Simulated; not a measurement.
# V, r2SCAN: a self-consistent calculation at fixed positions

Program: an electronic-structure code (development build), plane waves with its own PAW datasets. The cell is a known structure type with other elements put in, at an estimated volume. It was generated, and needn't be a real material.

## Input

Lengths are in Å, energies in eV and positions fractional. Keys for the starting density, mixing and convergence are left out.

```yaml
crystal:
  lattice:
    - [-1.55114, 1.55114, 1.55114]
    - [1.55114, -1.55114, 1.55114]
    - [1.55114, 1.55114, -1.55114]
  atoms:
    - { symbol: V, position: [0.0, 0.0, 0.0] }
kpoints:
  mp_grid: { grid: [8, 8, 8], shift: [0.0, 0.0, 0.0] }
magnetization:
  spin_polarized: false
scf:
  occupations: { method: cold, width: 0.1002 }
  lower_state_search: "off"
hamiltonian:
  pseudopotentials: { kind: paw }
  xc: r2scan
basis:
  ecutwfc: 500
```

## Result

- Free energy: -2916.9580 eV per cell, -2916.9580 eV per atom (its zero depends on the PAW datasets)
- Energy extrapolated to zero smearing: -2916.9574 eV per cell
- Valence electrons: 13
- k-points at the start of the run: 29
- Spin: not polarised

Electrons near each atom are the smooth valence density's integral over a sphere (radii in Å: V 1.40). The spheres may overlap, only waves up to 11 Å⁻¹ are summed, and the values aren't ionic charges.

| Atom | Electrons |
|---|---|
| V 1 | 12.23 |

Long-wave Fourier components of the smooth valence density, as its integral over the cell times exp(-iG·r), in electrons:

| h k l | d, Å | Re | Im |
|---|---|---|---|
| 0 0 1 | 2.194 | 6.25 | 0.00 |
| 0 1 0 | 2.194 | 6.25 | 0.00 |
| 0 1 -1 | 2.194 | 6.25 | 0.00 |
| 1 0 0 | 2.194 | 6.25 | 0.00 |
| 1 0 -1 | 2.194 | 6.25 | 0.00 |
| 1 -1 0 | 2.194 | 6.25 | 0.00 |
| 1 1 -1 | 1.551 | 3.97 | 0.00 |
| 1 -1 1 | 1.551 | 3.97 | 0.00 |
| 1 -1 -1 | 1.551 | 3.97 | 0.00 |
| 0 1 1 | 1.266 | 2.61 | 0.00 |
| 0 1 -2 | 1.266 | 2.61 | 0.00 |
| 0 2 -1 | 1.266 | 2.61 | 0.00 |
| 1 0 1 | 1.266 | 2.61 | 0.00 |
| 1 0 -2 | 1.266 | 2.61 | 0.00 |

This state isn't known to be the ground state.
